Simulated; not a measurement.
# Au4Mg2As2Cd2Sb2, r2SCAN: a self-consistent calculation at fixed positions

Program: an electronic-structure code (development build), plane waves with its own PAW datasets. The cell is a stack of two films. It was generated, and needn't be a real material.

## Input

Lengths are in Å, energies in eV and positions fractional. Keys for the starting density, mixing and convergence are left out.

```yaml
crystal:
  lattice:
    - [4.297824, -0.005458, 0.008657]
    - [-2.153639, 3.718227, -0.006513]
    - [0.029403, -0.008567, 14.559338]
  atoms:
    - { symbol: Au, position: [0.722359, 0.339423, 0.215393] }
    - { symbol: Au, position: [0.296952, 0.666952, 0.442182] }
    - { symbol: Mg, position: [0.959709, 0.01308, 0.139338] }
    - { symbol: Mg, position: [0.544477, 0.285407, 0.381872] }
    - { symbol: As, position: [0.554875, 0.283378, 0.037821] }
    - { symbol: As, position: [0.222072, 0.628593, 0.2706] }
    - { symbol: Cd, position: [0.330686, 0.602347, 0.655137] }
    - { symbol: Cd, position: [0.069028, 0.007049, 0.906044] }
    - { symbol: Sb, position: [0.940909, 0.946507, 0.53914] }
    - { symbol: Sb, position: [0.700713, 0.372164, 0.779401] }
    - { symbol: Au, position: [0.579803, 0.28302, 0.587238] }
    - { symbol: Au, position: [0.312935, 0.641931, 0.836864] }
kpoints:
  mp_grid: { grid: [5, 5, 2], shift: [0.5, 0.5, 0.5] }
magnetization:
  spin_polarized: false
scf:
  occupations: { method: fermi_dirac }
  lower_state_search: "off"
hamiltonian:
  pseudopotentials: { kind: paw }
  xc: r2scan
basis:
  ecutwfc: 500
```

## Result

- Free energy: -95766.1007 eV per cell, -7980.5084 eV per atom (its zero depends on the PAW datasets)
- Energy extrapolated to zero smearing: -95766.0417 eV per cell
- Valence electrons: 196
- k-points at the start of the run: 25
- Spin: not polarised

Electrons near each atom are the smooth valence density's integral over a sphere (radii in Å: Au 1.40, Mg 1.40, As 1.40, Cd 1.40, Sb 1.40). The spheres may overlap, only waves up to 11 Å⁻¹ are summed, and the values aren't ionic charges.

| Atom | Electrons |
|---|---|
| Au 1 | 18.51 |
| Au 2 | 18.17 |
| Mg 3 | 9.09 |
| Mg 4 | 9.26 |
| As 5 | 14.04 |
| As 6 | 14.90 |
| Cd 7 | 19.18 |
| Cd 8 | 18.93 |
| Sb 9 | 13.52 |
| Sb 10 | 13.42 |
| Au 11 | 18.44 |
| Au 12 | 18.33 |

Long-wave Fourier components of the smooth valence density, as its integral over the cell times exp(-iG·r), in electrons:

| h k l | d, Å | Re | Im |
|---|---|---|---|
| 0 0 1 | 14.559 | -14.2 | 13.7 |
| 0 0 2 | 7.280 | -5.14 | -0.06 |
| 0 0 3 | 4.853 | -20.7 | 25.7 |
| 1 -1 0 | 3.724 | -16.8 | -9.84 |
| 1 0 0 | 3.716 | -19.5 | -15.1 |
| 0 1 0 | 3.716 | -24.2 | -9.15 |
| 0 0 4 | 3.640 | -12.1 | -3.62 |
| 1 -1 1 | 3.612 | 4.18 | 0.26 |
| 1 -1 -1 | 3.605 | 21.7 | -27.0 |
| 1 0 1 | 3.603 | 28.2 | 1.73 |
| 0 1 -1 | 3.601 | 25.8 | -11.6 |
| 0 1 1 | 3.599 | 6.21 | -15.5 |
| 1 0 -1 | 3.598 | 3.39 | 14.2 |
| 1 -1 2 | 3.321 | 21.9 | -16.4 |

This state isn't known to be the ground state.
